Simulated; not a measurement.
# Lu6Sb2Pt, r2SCAN: a self-consistent calculation at fixed positions

Program: an electronic-structure code (development build), plane waves with its own PAW datasets. The cell is a known structure type with other elements put in, at an estimated volume, with no exact symmetry. It was generated, and needn't be a real material.

## Input

Lengths are in Å, energies in eV and positions fractional. Keys for the starting density, mixing and convergence are left out.

```yaml
crystal:
  lattice:
    - [8.39665833, 0.10771137, 0.1388339]
    - [-4.10504804, 6.99279552, -0.35709506]
    - [0.07151366, -0.17110817, 4.23421695]
  atoms:
    - { symbol: Lu, position: [0.601613, 0.980664, 0.51569] }
    - { symbol: Lu, position: [0.40243, 0.408561, 0.490357] }
    - { symbol: Lu, position: [0.032487, 0.646771, 0.529403] }
    - { symbol: Sb, position: [0.357064, 0.675318, 0.005005] }
    - { symbol: Sb, position: [0.690468, 0.344599, 0.075405] }
    - { symbol: Lu, position: [0.202873, 0.976793, 0.032877] }
    - { symbol: Lu, position: [0.780697, 0.767262, 0.019464] }
    - { symbol: Lu, position: [0.98808, 0.239244, 0.008835] }
    - { symbol: Pt, position: [0.99267, 0.996868, 0.521453] }
kpoints:
  mp_grid: { grid: [3, 3, 4], shift: [0.0, 0.0, 0.0] }
magnetization:
  spin_polarized: false
scf:
  occupations: { method: fermi_dirac }
  lower_state_search: "off"
hamiltonian:
  pseudopotentials: { kind: paw }
  xc: r2scan
basis:
  ecutwfc: 500
```

## Result

- Free energy: -114003.9967 eV per cell, -12667.1107 eV per atom (its zero depends on the PAW datasets)
- Energy extrapolated to zero smearing: -114003.8546 eV per cell
- Valence electrons: 198
- k-points at the start of the run: 19
- Spin: not polarised

Electrons near each atom are the smooth valence density's integral over a sphere (radii in Å: Lu 1.40, Sb 1.40, Pt 1.40). The spheres may overlap, only waves up to 11 Å⁻¹ are summed, and the values aren't ionic charges.

| Atom | Electrons |
|---|---|
| Lu 1 | 22.72 |
| Lu 2 | 22.69 |
| Lu 3 | 22.80 |
| Sb 4 | 13.24 |
| Sb 5 | 13.19 |
| Lu 6 | 22.95 |
| Lu 7 | 22.94 |
| Lu 8 | 22.84 |
| Pt 9 | 17.15 |

Long-wave Fourier components of the smooth valence density, as its integral over the cell times exp(-iG·r), in electrons:

| h k l | d, Å | Re | Im |
|---|---|---|---|
| 1 0 0 | 7.295 | 22.6 | 0.90 |
| 1 -1 0 | 7.117 | 18.4 | 1.46 |
| 0 1 0 | 7.027 | 19.3 | 13.1 |
| 0 0 1 | 4.222 | 7.49 | -6.91 |
| 2 -1 0 | 4.195 | -8.64 | -15.5 |
| 1 1 0 | 4.140 | 9.38 | 10.7 |
| 1 -2 0 | 4.042 | -14.6 | 6.24 |
| 0 1 -1 | 3.757 | 13.2 | -4.11 |
| 1 -1 1 | 3.750 | 2.38 | -4.53 |
| 1 0 -1 | 3.673 | 16.3 | 1.66 |
| 2 0 0 | 3.648 | 17.5 | -4.27 |
| 1 0 1 | 3.635 | 19.6 | 9.34 |
| 2 -2 0 | 3.558 | 6.04 | -5.13 |
| 1 -1 -1 | 3.523 | 13.6 | 2.43 |

This state isn't known to be the ground state.
